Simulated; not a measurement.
# Fe2O6La2, PBE +U: a self-consistent calculation at fixed positions

Program: an electronic-structure code (development build), plane waves with its own PAW datasets. The cell is a known structure type with other elements put in, at an estimated volume. It was generated, and needn't be a real material.

## Input

Lengths are in Å, energies in eV and positions fractional. Keys for the starting density, mixing and convergence are left out.

```yaml
crystal:
  lattice:
    - [0.0, 4.09502947, 4.09502947]
    - [4.09502947, 0.0, 4.09502947]
    - [4.09502947, 4.09502947, 0.0]
  atoms:
    - { symbol: Fe, position: [0.0, 0.0, 0.0], spin: 5.0 }
    - { symbol: Fe, position: [0.5, 0.5, 0.5], spin: -5.0 }
    - { symbol: O, position: [0.75, 0.25, 0.25] }
    - { symbol: O, position: [0.25, 0.75, 0.75] }
    - { symbol: O, position: [0.25, 0.75, 0.25] }
    - { symbol: O, position: [0.75, 0.25, 0.75] }
    - { symbol: O, position: [0.25, 0.25, 0.75] }
    - { symbol: O, position: [0.75, 0.75, 0.25] }
    - { symbol: La, position: [0.25, 0.25, 0.25] }
    - { symbol: La, position: [0.75, 0.75, 0.75] }
kpoints:
  mp_grid: { grid: [4, 4, 4], shift: [0.0, 0.0, 0.0] }
magnetization:
  spin_polarized: true
scf:
  occupations: { method: gaussian, width: 0.0443 }
hamiltonian:
  pseudopotentials: { kind: paw }
  xc: pbe
  hubbard:
    projectors: all-electron-ortho-atomic
    sites: [{ species: Fe, l: d, u_eff: 5.42 }]
basis:
  ecutwfc: 420
```

## Result

- Free energy: -24869.1122 eV per cell, -2486.9112 eV per atom (its zero depends on the PAW datasets)
- Energy extrapolated to zero smearing: -24869.1122 eV per cell
- Valence electrons: 90
- k-points at the start of the run: 8
- Spin: collinear
- Total spin moment of the cell: about 0.0 μB

Electrons near each atom are the smooth valence density's integral over a sphere (radii in Å: Fe 1.40, O 0.95, La 1.40). The spheres may overlap, only waves up to 11 Å⁻¹ are summed, and the values aren't ionic charges. The spin moments are the program's own, from other spheres that don't overlap.

| Atom | Electrons | Spin moment, μB |
|---|---|---|
| Fe 1 | 15.62 | 3.92 |
| Fe 2 | 15.62 | -3.92 |
| O 3 | 5.63 | 0.00 |
| O 4 | 5.63 | 0.00 |
| O 5 | 5.63 | 0.00 |
| O 6 | 5.63 | 0.00 |
| O 7 | 5.63 | 0.00 |
| O 8 | 5.63 | 0.00 |
| La 9 | 7.97 | 0.00 |
| La 10 | 7.97 | 0.00 |

Long-wave Fourier components of the smooth valence density, as the integral over the cell of the density times exp(-iG·r), in electrons:

| h k l | d, Å | Re | Im |
|---|---|---|---|
| 0 1 1 | 4.095 | 24.1 | 0.00 |
| 1 0 1 | 4.095 | 24.1 | 0.00 |
| 1 1 0 | 4.095 | 24.1 | 0.00 |
| 0 1 -1 | 2.896 | 20.4 | 0.00 |
| 1 0 -1 | 2.896 | 20.4 | 0.00 |
| 1 1 2 | 2.896 | 20.4 | 0.00 |
| 1 -1 0 | 2.896 | 20.4 | 0.00 |
| 1 2 1 | 2.896 | 20.4 | 0.00 |
| 2 1 1 | 2.896 | 20.4 | 0.00 |
| 0 0 2 | 2.364 | -7.99 | 0.00 |
| 0 2 0 | 2.364 | -7.99 | 0.00 |
| 2 0 0 | 2.364 | -7.99 | 0.00 |
| 2 2 2 | 2.364 | -7.99 | 0.00 |
| 0 2 2 | 2.047 | 38.7 | 0.00 |

This state isn't known to be the ground state.
